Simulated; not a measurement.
# La4Ni2O8, PBE: a self-consistent calculation at fixed positions

Program: an electronic-structure code (development build), plane waves with its own PAW datasets. The cell matches entry 1533571 of the Crystallography Open Database, at 0.998 times its volume per atom.

## Input

Lengths are in Å, energies in eV and positions fractional. Keys for the starting density, mixing and convergence are left out.

```yaml
crystal:
  lattice:
    - [0.0, 0.0, 12.74594053]
    - [-3.88218027, 3.88218027, 0.0]
    - [1.94109014, 1.94109014, -6.37297026]
  atoms:
    - { symbol: La, position: [0.3618, 0.0, 0.0], spin: 0.0 }
    - { symbol: La, position: [0.8618, 0.5, 0.0], spin: 0.0 }
    - { symbol: La, position: [0.1382, 0.5, 0.0], spin: 0.0 }
    - { symbol: La, position: [0.6382, 0.0, 0.0], spin: 0.0 }
    - { symbol: Ni, position: [0.0, 0.0, 0.0], spin: 2.0 }
    - { symbol: Ni, position: [0.5, 0.5, 0.0], spin: -2.0 }
    - { symbol: O, position: [0.25, 0.25, 0.5], spin: 0.0 }
    - { symbol: O, position: [0.75, 0.75, 0.5], spin: 0.0 }
    - { symbol: O, position: [0.25, 0.75, 0.5], spin: 0.0 }
    - { symbol: O, position: [0.75, 0.25, 0.5], spin: 0.0 }
    - { symbol: O, position: [0.175, 0.0, 0.0], spin: 0.0 }
    - { symbol: O, position: [0.675, 0.5, 0.0], spin: 0.0 }
    - { symbol: O, position: [0.325, 0.5, 0.0], spin: 0.0 }
    - { symbol: O, position: [0.825, 0.0, 0.0], spin: 0.0 }
kpoints:
  mp_grid: { grid: [4, 4, 7], shift: [0.0, 0.0, 0.0] }
magnetization:
  spin_polarized: true
scf:
  occupations: { method: gaussian, width: 0.0512 }
hamiltonian:
  pseudopotentials: { kind: paw }
  xc: pbe
basis:
  ecutwfc: 420
```

## Result

- Free energy: -41235.7910 eV per cell, -2945.4136 eV per atom (its zero depends on the PAW datasets)
- Energy extrapolated to zero smearing: -41235.7910 eV per cell
- Valence electrons: 128
- k-points at the start of the run: 45
- Spin: collinear
- Total spin moment of the cell: about 0.0 μB

Electrons near each atom are the smooth valence density's integral over a sphere (radii in Å: La 1.40, Ni 1.38, O 0.95). The spheres may overlap, only waves up to 11 Å⁻¹ are summed, and the values aren't ionic charges. The spin moments are the program's own, from other spheres that don't overlap.

| Atom | Electrons | Spin moment, μB |
|---|---|---|
| La 1 | 8.18 | 0.01 |
| La 2 | 8.18 | -0.01 |
| La 3 | 8.18 | -0.01 |
| La 4 | 8.18 | 0.01 |
| Ni 5 | 18.23 | 1.27 |
| Ni 6 | 18.23 | -1.27 |
| O 7 | 5.73 | 0.00 |
| O 8 | 5.73 | 0.00 |
| O 9 | 5.73 | 0.00 |
| O 10 | 5.73 | 0.00 |
| O 11 | 5.60 | 0.07 |
| O 12 | 5.60 | -0.07 |
| O 13 | 5.60 | -0.07 |
| O 14 | 5.60 | 0.07 |

Long-wave Fourier components of the smooth valence density, as its integral over the cell times exp(-iG·r), in electrons:

| h k l | d, Å | Re | Im |
|---|---|---|---|
| 2 0 -1 | 6.373 | 37.3 | 0.00 |
| 1 1 0 | 3.714 | 24.5 | 0.00 |
| 1 -1 0 | 3.714 | 24.5 | 0.00 |
| 1 -1 -1 | 3.714 | 24.5 | 0.00 |
| 1 1 -1 | 3.714 | 24.5 | 0.00 |
| 4 0 -2 | 3.187 | 24.0 | 0.00 |
| 3 1 -1 | 2.866 | 21.8 | 0.00 |
| 3 -1 -2 | 2.866 | 21.8 | 0.00 |
| 3 -1 -1 | 2.866 | 21.8 | 0.00 |
| 3 1 -2 | 2.866 | 21.8 | 0.00 |
| 0 0 1 | 2.745 | 39.8 | 0.00 |
| 0 2 0 | 2.745 | 39.8 | 0.00 |
| 2 0 0 | 2.521 | -2.54 | 0.00 |
| 2 0 -2 | 2.521 | -2.54 | 0.00 |

This state isn't known to be the ground state.
